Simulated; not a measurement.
# F6PbNb, r2SCAN with spin-orbit coupling: a self-consistent calculation at fixed positions

Program: an electronic-structure code (development build), plane waves with its own PAW datasets. The cell is a known structure type with other elements put in, at an estimated volume. It was generated, and needn't be a real material.

## Input

Lengths are in Å, energies in eV and positions fractional. Keys for the starting density, mixing and convergence are left out.

```yaml
crystal:
  lattice:
    - [2.842121, 4.922694, 0.0]
    - [-2.842121, 4.922694, 0.0]
    - [0.0, -3.281796, 4.968764]
  atoms:
    - { symbol: F, position: [0.3557, 0.1713, 0.2649] }
    - { symbol: F, position: [0.7379, 0.3557, 0.2649] }
    - { symbol: F, position: [0.1713, 0.7379, 0.2649] }
    - { symbol: F, position: [0.6443, 0.8287, 0.7351] }
    - { symbol: F, position: [0.2621, 0.6443, 0.7351] }
    - { symbol: F, position: [0.8287, 0.2621, 0.7351] }
    - { symbol: Pb, position: [0.0, 0.0, 0.0] }
    - { symbol: Nb, position: [0.5, 0.5, 0.5] }
kpoints:
  mp_grid: { grid: [4, 4, 4], shift: [0.0, 0.0, 0.0] }
magnetization:
  noncollinear: true
  spin_orbit: true
scf:
  occupations: { method: gaussian, width: 0.0131 }
hamiltonian:
  pseudopotentials: { kind: paw_fr }
  xc: r2scan
basis:
  ecutwfc: 500
```

## Result

- Free energy: -21308.3592 eV per cell, -2663.5449 eV per atom (its zero depends on the PAW datasets)
- Energy extrapolated to zero smearing: -21308.3576 eV per cell
- Valence electrons: 69
- k-points at the start of the run: 14
- Spin: spinor wavefunctions, with every site's spin moment under 0.01 μB

Electrons near each atom are the smooth valence density's integral over a sphere (radii in Å: F 0.96, Pb 1.40, Nb 1.40). The spheres may overlap, only waves up to 11 Å⁻¹ are summed, and the values aren't ionic charges.

| Atom | Electrons |
|---|---|
| F 1 | 6.77 |
| F 2 | 6.77 |
| F 3 | 6.77 |
| F 4 | 6.77 |
| F 5 | 6.77 |
| F 6 | 6.77 |
| Pb 7 | 12.06 |
| Nb 8 | 11.53 |

Long-wave Fourier components of the smooth valence density, as its integral over the cell times exp(-iG·r), in electrons:

| h k l | d, Å | Re | Im |
|---|---|---|---|
| 0 0 1 | 4.969 | -2.59 | 0.00 |
| 0 1 0 | 4.674 | -1.73 | 0.00 |
| 1 0 0 | 4.674 | -1.73 | 0.00 |
| 1 1 -1 | 4.674 | -1.73 | 0.00 |
| 0 1 -1 | 4.108 | 26.6 | 0.00 |
| 1 0 -1 | 4.108 | 26.6 | 0.00 |
| 1 1 0 | 4.108 | 26.6 | 0.00 |
| 0 1 1 | 2.971 | 6.89 | 0.00 |
| 1 0 1 | 2.971 | 6.89 | 0.00 |
| 1 1 -2 | 2.971 | 6.89 | 0.00 |
| 1 1 1 | 2.550 | 1.67 | 0.00 |
| 0 1 -2 | 2.550 | 1.67 | 0.00 |
| 1 0 -2 | 2.550 | 1.67 | 0.00 |
| 0 0 2 | 2.484 | -17.3 | 0.00 |

A later search on this cell and these settings reached a state 58 meV per atom lower, so the state above isn't the ground state.
